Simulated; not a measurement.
# Cr4S8Cd2, a composed functional: a self-consistent calculation at fixed positions

Program: an electronic-structure code (development build), plane waves with its own PAW datasets. The cell is strained, with displaced atoms. It was generated, and needn't be a real material.

## Input

Lengths are in Å, energies in eV and positions fractional. Keys for the starting density, mixing and convergence are left out.

```yaml
crystal:
  lattice:
    - [-0.069131, 5.126424, 5.208861]
    - [5.23059, -0.053724, 5.193454]
    - [5.209781, 5.090208, -0.032916]
  atoms:
    - { symbol: Cr, position: [0.637297, 0.618715, 0.622884] }
    - { symbol: Cr, position: [0.119769, 0.615061, 0.643372] }
    - { symbol: Cr, position: [0.657434, 0.608899, 0.105229] }
    - { symbol: Cr, position: [0.642103, 0.132841, 0.605719] }
    - { symbol: S, position: [0.407568, 0.391678, 0.381502] }
    - { symbol: S, position: [0.424604, 0.902542, 0.849711] }
    - { symbol: S, position: [0.347247, 0.406314, 0.845883] }
    - { symbol: S, position: [0.882765, 0.410815, 0.87276] }
    - { symbol: S, position: [0.810113, 0.352907, 0.427205] }
    - { symbol: S, position: [0.87436, 0.836688, 0.857678] }
    - { symbol: S, position: [0.415794, 0.805209, 0.373835] }
    - { symbol: S, position: [0.8349, 0.887053, 0.420277] }
    - { symbol: Cd, position: [0.984295, 0.99796, 0.016586] }
    - { symbol: Cd, position: [0.270656, 0.286114, 0.225875] }
kpoints:
  mp_grid: { grid: [3, 3, 3], shift: [0.0, 0.0, 0.0] }
magnetization:
  spin_polarized: false
scf:
  occupations: { method: tetrahedron }
  lower_state_search: "off"
hamiltonian:
  pseudopotentials: { kind: paw }
  xc:
    exchange: { pbe: { weight: 1.0, kappa: 0.527, mu: 0.1393 } }
    correlation: { pbe: { weight: 1.0, beta: 0.0329 } }
basis:
  ecutwfc: 420
```

## Result

- Free energy: -36944.0471 eV per cell, -2638.8605 eV per atom (its zero depends on the PAW datasets)
- Valence electrons: 144
- k-points at the start of the run: 14
- Spin: not polarised

Electrons near each atom are the smooth valence density's integral over a sphere (radii in Å: Cr 1.40, S 1.32, Cd 1.40). The spheres may overlap, only waves up to 11 Å⁻¹ are summed, and the values aren't ionic charges.

| Atom | Electrons |
|---|---|
| Cr 1 | 13.11 |
| Cr 2 | 13.52 |
| Cr 3 | 13.45 |
| Cr 4 | 13.84 |
| S 5 | 5.40 |
| S 6 | 5.26 |
| S 7 | 5.44 |
| S 8 | 5.45 |
| S 9 | 5.52 |
| S 10 | 5.41 |
| S 11 | 5.25 |
| S 12 | 5.40 |
| Cd 13 | 18.78 |
| Cd 14 | 18.83 |

Long-wave Fourier components of the smooth valence density, as its integral over the cell times exp(-iG·r), in electrons:

| h k l | d, Å | Re | Im |
|---|---|---|---|
| 1 0 0 | 6.053 | -2.40 | 9.20 |
| 0 1 0 | 6.030 | -8.92 | 0.71 |
| 0 0 1 | 5.997 | 0.18 | 3.01 |
| 1 1 1 | 5.947 | -3.07 | -6.52 |
| 0 1 1 | 5.254 | -4.22 | -0.12 |
| 1 1 0 | 5.217 | -0.54 | 8.76 |
| 1 0 1 | 5.135 | 4.36 | -0.43 |
| 1 0 -1 | 3.719 | 31.3 | -7.34 |
| 1 -1 0 | 3.704 | 30.0 | 1.76 |
| 1 2 1 | 3.685 | 29.9 | -5.61 |
| 0 1 -1 | 3.666 | 28.9 | 1.00 |
| 2 1 1 | 3.653 | 30.5 | -4.81 |
| 1 1 2 | 3.641 | 30.6 | -5.38 |
| 1 -1 -1 | 3.182 | 28.4 | 26.3 |

This state isn't known to be the ground state.
